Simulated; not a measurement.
# GeCsI3, r2SCAN: a self-consistent calculation at fixed positions

Program: an electronic-structure code (development build), plane waves with its own PAW datasets. The cell is a known structure type with other elements put in, at an estimated volume, with no exact symmetry. It was generated, and needn't be a real material.

## Input

Lengths are in Å, energies in eV and positions fractional. Keys for the starting density, mixing and convergence are left out.

```yaml
crystal:
  lattice:
    - [6.09513302, 0.11556636, 0.04441466]
    - [0.11556636, 6.26657447, -0.05003932]
    - [0.04441466, -0.05003932, 6.12890385]
  atoms:
    - { symbol: Ge, position: [0.057154, 0.979082, 0.012289] }
    - { symbol: Cs, position: [0.496334, 0.529847, 0.482506] }
    - { symbol: I, position: [0.505372, 0.017372, 0.003245] }
    - { symbol: I, position: [0.000689, 0.587798, 0.025996] }
    - { symbol: I, position: [0.100503, 0.977964, 0.482945] }
kpoints:
  mp_grid: { grid: [3, 3, 3], shift: [0.0, 0.0, 0.0] }
magnetization:
  spin_polarized: false
scf:
  occupations: { method: fermi_dirac, width: 0.0507 }
  lower_state_search: "off"
hamiltonian:
  pseudopotentials: { kind: paw }
  xc: r2scan
basis:
  ecutwfc: 500
```

## Result

- Free energy: -32577.1392 eV per cell, -6515.4278 eV per atom (its zero depends on the PAW datasets)
- Energy extrapolated to zero smearing: -32577.1392 eV per cell
- Valence electrons: 74
- k-points at the start of the run: 14
- Spin: not polarised

Electrons near each atom are the smooth valence density's integral over a sphere (radii in Å: Ge 1.40, Cs 1.40, I 1.40). The spheres may overlap, only waves up to 11 Å⁻¹ are summed, and the values aren't ionic charges.

| Atom | Electrons |
|---|---|
| Ge 1 | 12.65 |
| Cs 2 | 6.67 |
| I 3 | 15.10 |
| I 4 | 15.18 |
| I 5 | 15.10 |

Long-wave Fourier components of the smooth valence density, as its integral over the cell times exp(-iG·r), in electrons:

| h k l | d, Å | Re | Im |
|---|---|---|---|
| 0 1 0 | 6.263 | 22.8 | 11.1 |
| 0 0 1 | 6.128 | 20.5 | -5.96 |
| 1 0 0 | 6.091 | 17.0 | -12.8 |
| 1 1 0 | 4.451 | 3.53 | -0.81 |
| 0 1 -1 | 4.417 | 3.77 | 4.19 |
| 1 0 1 | 4.353 | 3.75 | 1.00 |
| 0 1 1 | 4.344 | 6.75 | 3.87 |
| 1 0 -1 | 4.288 | 6.01 | 7.36 |
| 1 -1 0 | 4.287 | 0.17 | -20.9 |
| 1 1 -1 | 3.603 | -25.5 | 12.0 |
| 1 1 1 | 3.600 | -25.1 | 11.0 |
| 1 -1 1 | 3.549 | -26.3 | -4.67 |
| 1 -1 -1 | 3.477 | -21.5 | -4.25 |
| 0 2 0 | 3.131 | 37.4 | -7.57 |

This state isn't known to be the ground state.
